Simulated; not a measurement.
# Ti4Li4S8, r2SCAN: a self-consistent calculation at fixed positions

Program: an electronic-structure code (development build), plane waves with its own PAW datasets. The cell is a known structure type with other elements put in, at an estimated volume. It was generated, and needn't be a real material.

## Input

Lengths are in Å, energies in eV and positions fractional. Keys for the starting density, mixing and convergence are left out.

```yaml
crystal:
  lattice:
    - [3.77820352, 5.54763804, 0.0]
    - [-3.210682, 5.54763804, 0.0]
    - [0.10181691, 0.23601393, 6.26796515]
  atoms:
    - { symbol: Ti, position: [0.506, 0.2282, 0.5138] }
    - { symbol: Ti, position: [0.494, 0.7718, 0.4862] }
    - { symbol: Li, position: [0.03, 0.7181, 0.013] }
    - { symbol: Li, position: [0.97, 0.2819, 0.987] }
    - { symbol: Ti, position: [0.9187, 0.8064, 0.4977] }
    - { symbol: Ti, position: [0.0813, 0.1936, 0.5023] }
    - { symbol: S, position: [0.1033, 0.4336, 0.7569] }
    - { symbol: S, position: [0.8967, 0.5664, 0.2431] }
    - { symbol: S, position: [0.6638, 0.899, 0.7863] }
    - { symbol: S, position: [0.3362, 0.101, 0.2137] }
    - { symbol: S, position: [0.1349, 0.8809, 0.771] }
    - { symbol: S, position: [0.8651, 0.1191, 0.229] }
    - { symbol: S, position: [0.6979, 0.3757, 0.7441] }
    - { symbol: S, position: [0.3021, 0.6243, 0.2559] }
    - { symbol: Li, position: [0.537, 0.1986, 0.009] }
    - { symbol: Li, position: [0.463, 0.8014, 0.991] }
kpoints:
  mp_grid: { grid: [3, 3, 3], shift: [0.5, 0.0, 0.0] }
magnetization:
  spin_polarized: false
scf:
  occupations: { method: fermi_dirac }
  lower_state_search: "off"
hamiltonian:
  pseudopotentials: { kind: paw }
  xc: r2scan
basis:
  ecutwfc: 500
```

## Result

- Free energy: -18103.8027 eV per cell, -1131.4877 eV per atom (its zero depends on the PAW datasets)
- Energy extrapolated to zero smearing: -18103.6902 eV per cell
- Valence electrons: 108
- k-points at the start of the run: 14
- Spin: not polarised

Electrons near each atom are the smooth valence density's integral over a sphere (radii in Å: Ti 1.40, Li 1.40, S 1.32). The spheres may overlap, only waves up to 11 Å⁻¹ are summed, and the values aren't ionic charges.

| Atom | Electrons |
|---|---|
| Ti 1 | 10.76 |
| Ti 2 | 10.76 |
| Li 3 | 3.73 |
| Li 4 | 3.73 |
| Ti 5 | 11.07 |
| Ti 6 | 11.07 |
| S 7 | 5.50 |
| S 8 | 5.50 |
| S 9 | 5.57 |
| S 10 | 5.57 |
| S 11 | 5.48 |
| S 12 | 5.48 |
| S 13 | 5.41 |
| S 14 | 5.41 |
| Li 15 | 3.31 |
| Li 16 | 3.31 |

Long-wave Fourier components of the smooth valence density, as the integral over the cell of the density times exp(-iG·r), in electrons:

| h k l | d, Å | Re | Im |
|---|---|---|---|
| 0 0 1 | 6.268 | -27.6 | 0.00 |
| 1 0 0 | 6.046 | 3.55 | 0.00 |
| 0 1 0 | 5.776 | 9.61 | 0.00 |
| 1 1 0 | 5.544 | -5.67 | 0.00 |
| 1 0 1 | 4.425 | -1.02 | 0.00 |
| 1 0 -1 | 4.282 | 5.90 | 0.00 |
| 0 1 1 | 4.264 | -5.28 | 0.00 |
| 1 1 1 | 4.232 | 1.88 | 0.00 |
| 0 1 -1 | 4.231 | -6.95 | 0.00 |
| 1 1 -1 | 4.077 | 4.01 | 0.00 |
| 1 -1 0 | 3.490 | 0.02 | 0.00 |
| 2 1 0 | 3.337 | -7.21 | 0.00 |
| 1 2 0 | 3.200 | -1.50 | 0.00 |
| 0 0 2 | 3.134 | 14.9 | 0.00 |

This state isn't known to be the ground state.
